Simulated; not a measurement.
# Ni2Na2H6Au4Tm4, PBE: a self-consistent calculation at fixed positions

Program: an electronic-structure code (development build), plane waves with its own PAW datasets. The cell is a stack of two films. It was generated, and needn't be a real material.

## Input

Lengths are in Å, energies in eV and positions fractional. Keys for the starting density, mixing and convergence are left out.

```yaml
crystal:
  lattice:
    - [3.399067, 0.020027, -0.033799]
    - [-0.020027, -3.470106, 0.027621]
    - [-0.209383, -0.171113, 21.628169]
  atoms:
    - { symbol: Ni, position: [0.44781, 0.014701, 0.040584] }
    - { symbol: Ni, position: [0.448751, 0.007477, 0.200554] }
    - { symbol: Na, position: [0.979255, 0.477718, 0.122998] }
    - { symbol: Na, position: [0.970597, 0.53522, 0.270691] }
    - { symbol: H, position: [0.446854, 0.515144, 0.044018] }
    - { symbol: H, position: [0.472842, 0.485526, 0.189453] }
    - { symbol: H, position: [0.001686, 0.990195, 0.038948] }
    - { symbol: H, position: [0.978003, 0.980998, 0.190387] }
    - { symbol: H, position: [0.47235, 0.053312, 0.120557] }
    - { symbol: H, position: [0.469067, 0.96997, 0.275654] }
    - { symbol: Au, position: [0.218967, 0.942398, 0.368112] }
    - { symbol: Au, position: [0.230572, 0.967226, 0.538038] }
    - { symbol: Au, position: [0.271425, 0.968939, 0.697522] }
    - { symbol: Au, position: [0.283602, 0.961177, 0.869709] }
    - { symbol: Tm, position: [0.746698, 0.486645, 0.455976] }
    - { symbol: Tm, position: [0.725349, 0.447823, 0.616081] }
    - { symbol: Tm, position: [0.73791, 0.436995, 0.785805] }
    - { symbol: Tm, position: [0.708579, 0.455615, 0.946784] }
kpoints:
  mp_grid: { grid: [5, 5, 1], shift: [0.5, 0.5, 0.0] }
magnetization:
  spin_polarized: false
scf:
  occupations: { method: fermi_dirac }
  lower_state_search: "off"
hamiltonian:
  pseudopotentials: { kind: paw }
  xc: pbe
basis:
  ecutwfc: 420
```

## Result

- Free energy: -118996.9884 eV per cell, -6610.9438 eV per atom (its zero depends on the PAW datasets)
- Energy extrapolated to zero smearing: -118996.2095 eV per cell
- Valence electrons: 228
- k-points at the start of the run: 13
- Spin: not polarised

Electrons near each atom are the smooth valence density's integral over a sphere (radii in Å: Ni 1.38, Na 1.40, H 0.66, Au 1.40, Tm 1.40). The spheres may overlap, only waves up to 11 Å⁻¹ are summed, and the values aren't ionic charges.

| Atom | Electrons |
|---|---|
| Ni 1 | 17.92 |
| Ni 2 | 17.98 |
| Na 3 | 8.44 |
| Na 4 | 8.46 |
| H 5 | 0.68 |
| H 6 | 0.67 |
| H 7 | 0.70 |
| H 8 | 0.69 |
| H 9 | 0.67 |
| H 10 | 0.65 |
| Au 11 | 17.84 |
| Au 12 | 17.95 |
| Au 13 | 17.92 |
| Au 14 | 18.00 |
| Tm 15 | 20.94 |
| Tm 16 | 21.01 |
| Tm 17 | 20.94 |
| Tm 18 | 20.99 |

Long-wave Fourier components of the smooth valence density, as its integral over the cell times exp(-iG·r), in electrons:

| h k l | d, Å | Re | Im |
|---|---|---|---|
| 0 0 1 | 21.623 | -5.30 | 20.1 |
| 0 0 2 | 10.812 | 9.98 | 1.56 |
| 0 0 3 | 7.208 | -6.58 | 4.79 |
| 0 0 4 | 5.406 | 1.43 | 11.5 |
| 0 0 5 | 4.325 | 17.5 | -5.01 |
| 0 0 6 | 3.604 | -5.46 | -3.73 |
| 0 1 0 | 3.470 | 2.22 | -6.53 |
| 0 1 1 | 3.434 | 16.9 | -25.5 |
| 0 1 -1 | 3.417 | -1.31 | 10.8 |
| 1 0 0 | 3.398 | -23.9 | 7.95 |
| 1 0 -1 | 3.367 | -3.18 | 4.80 |
| 1 0 1 | 3.347 | -37.2 | -2.15 |
| 0 1 2 | 3.319 | -15.1 | -11.3 |
| 0 1 -2 | 3.289 | -2.20 | 7.30 |

This state isn't known to be the ground state.
